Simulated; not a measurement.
# HgAg2Pb4, a composed functional: a self-consistent calculation at fixed positions

Program: an electronic-structure code (development build), plane waves with its own PAW datasets. The cell is a known structure type with other elements put in, at an estimated volume, with no exact symmetry. It was generated, and needn't be a real material.

## Input

Lengths are in Å, energies in eV and positions fractional. Keys for the starting density, mixing and convergence are left out.

```yaml
crystal:
  lattice:
    - [5.93206065, -0.01623692, -0.05293638]
    - [-0.01623692, 5.85113308, 0.07671499]
    - [-0.05293638, 0.07671499, 5.93422115]
  atoms:
    - { symbol: Hg, position: [0.981006, 0.978101, 0.979238] }
    - { symbol: Ag, position: [0.947254, 0.489065, 0.524705] }
    - { symbol: Ag, position: [0.48463, 0.983733, 0.511457] }
    - { symbol: Pb, position: [0.248909, 0.293381, 0.234353] }
    - { symbol: Pb, position: [0.248435, 0.743228, 0.760521] }
    - { symbol: Pb, position: [0.751713, 0.759011, 0.217693] }
    - { symbol: Pb, position: [0.730887, 0.258096, 0.754322] }
kpoints:
  mp_grid: { grid: [3, 3, 3], shift: [0.0, 0.5, 0.5] }
magnetization:
  spin_polarized: false
scf:
  occupations: { method: cold, width: 0.0841 }
  lower_state_search: "off"
hamiltonian:
  pseudopotentials: { kind: paw }
  xc: { exchange: slater, correlation: pbe }
basis:
  ecutwfc: 420
```

## Result

- Free energy: -74252.6444 eV per cell, -10607.5206 eV per atom (its zero depends on the PAW datasets)
- Energy extrapolated to zero smearing: -74252.6458 eV per cell
- Valence electrons: 114
- k-points at the start of the run: 14
- Spin: not polarised

Electrons near each atom are the smooth valence density's integral over a sphere (radii in Å: Hg 1.40, Ag 1.40, Pb 1.40). The spheres may overlap, only waves up to 11 Å⁻¹ are summed, and the values aren't ionic charges.

| Atom | Electrons |
|---|---|
| Hg 1 | 19.08 |
| Ag 2 | 18.41 |
| Ag 3 | 18.26 |
| Pb 4 | 11.95 |
| Pb 5 | 12.20 |
| Pb 6 | 12.25 |
| Pb 7 | 12.32 |

Long-wave Fourier components of the smooth valence density, as its integral over the cell times exp(-iG·r), in electrons:

| h k l | d, Å | Re | Im |
|---|---|---|---|
| 0 0 1 | 5.932 | -11.7 | 6.40 |
| 1 0 0 | 5.931 | 15.5 | 5.87 |
| 0 1 0 | 5.850 | 13.7 | 3.36 |
| 1 0 -1 | 4.232 | 17.2 | -2.85 |
| 0 1 1 | 4.220 | 15.0 | 4.93 |
| 1 -1 0 | 4.176 | -14.7 | -2.33 |
| 1 0 1 | 4.158 | 15.1 | 0.90 |
| 1 1 0 | 4.154 | -13.6 | -0.59 |
| 0 1 -1 | 4.112 | 14.8 | 1.11 |
| 1 -1 -1 | 3.466 | 37.9 | 38.0 |
| 1 1 1 | 3.412 | 39.5 | 43.5 |
| 1 1 -1 | 3.393 | 34.7 | -19.7 |
| 1 -1 1 | 3.366 | 45.9 | -30.2 |
| 0 0 2 | 2.966 | 7.47 | -5.42 |

This state isn't known to be the ground state.
